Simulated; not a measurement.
# NiV2Se4, PBE: a self-consistent calculation at fixed positions

Program: an electronic-structure code (development build), plane waves with its own PAW datasets. The cell is strained, with displaced atoms. It was generated, and needn't be a real material.

## Input

Lengths are in Å, energies in eV and positions fractional. Keys for the starting density, mixing and convergence are left out.

```yaml
crystal:
  lattice:
    - [0.020557, 3.396211, 0.003497]
    - [6.459193, -1.659411, 0.055645]
    - [2.720643, 0.010985, -5.428452]
  atoms:
    - { symbol: Ni, position: [0.972255, 0.987033, 0.039637] }
    - { symbol: V, position: [0.721136, 0.466359, 0.326116] }
    - { symbol: V, position: [0.166003, 0.492733, 0.683562] }
    - { symbol: Se, position: [0.645867, 0.276324, 0.03708] }
    - { symbol: Se, position: [0.391328, 0.699223, 0.982281] }
    - { symbol: Se, position: [0.097401, 0.234318, 0.567149] }
    - { symbol: Se, position: [0.830895, 0.781245, 0.425528] }
kpoints:
  mp_grid: { grid: [6, 3, 4], shift: [0.0, 0.5, 0.0] }
magnetization:
  spin_polarized: false
scf:
  occupations: { method: methfessel_paxton, width: 0.1353 }
  lower_state_search: "off"
hamiltonian:
  pseudopotentials: { kind: paw }
  xc: pbe
basis:
  ecutwfc: 420
```

## Result

- Free energy: -33543.4197 eV per cell, -4791.9171 eV per atom (its zero depends on the PAW datasets)
- Energy extrapolated to zero smearing: -33543.4191 eV per cell
- Valence electrons: 108
- k-points at the start of the run: 38
- Spin: not polarised

Electrons near each atom are the smooth valence density's integral over a sphere (radii in Å: Ni 1.38, V 1.40, Se 1.40). The spheres may overlap, only waves up to 11 Å⁻¹ are summed, and the values aren't ionic charges.

| Atom | Electrons |
|---|---|
| Ni 1 | 17.81 |
| V 2 | 12.68 |
| V 3 | 12.74 |
| Se 4 | 15.15 |
| Se 5 | 15.06 |
| Se 6 | 15.62 |
| Se 7 | 15.41 |

Long-wave Fourier components of the smooth valence density, as its integral over the cell times exp(-iG·r), in electrons:

| h k l | d, Å | Re | Im |
|---|---|---|---|
| 0 1 0 | 5.809 | -8.54 | -2.24 |
| 0 0 1 | 5.452 | 8.40 | -6.01 |
| 0 1 1 | 5.309 | 20.9 | -2.32 |
| 0 1 -1 | 3.314 | 7.96 | 6.79 |
| 1 0 0 | 3.270 | 15.9 | 8.81 |
| 1 -1 0 | 3.249 | 16.1 | 7.79 |
| 0 2 1 | 3.218 | 13.6 | -5.70 |
| 0 1 2 | 3.034 | -2.96 | -4.20 |
| 1 0 1 | 2.969 | 8.28 | 3.96 |
| 1 -1 -1 | 2.959 | 9.70 | 7.03 |
| 0 2 0 | 2.905 | -10.1 | 5.43 |
| 0 0 2 | 2.726 | 33.6 | -7.41 |
| 1 0 -1 | 2.664 | -36.3 | -3.06 |
| 0 2 2 | 2.654 | -28.8 | -6.02 |

This state isn't known to be the ground state.
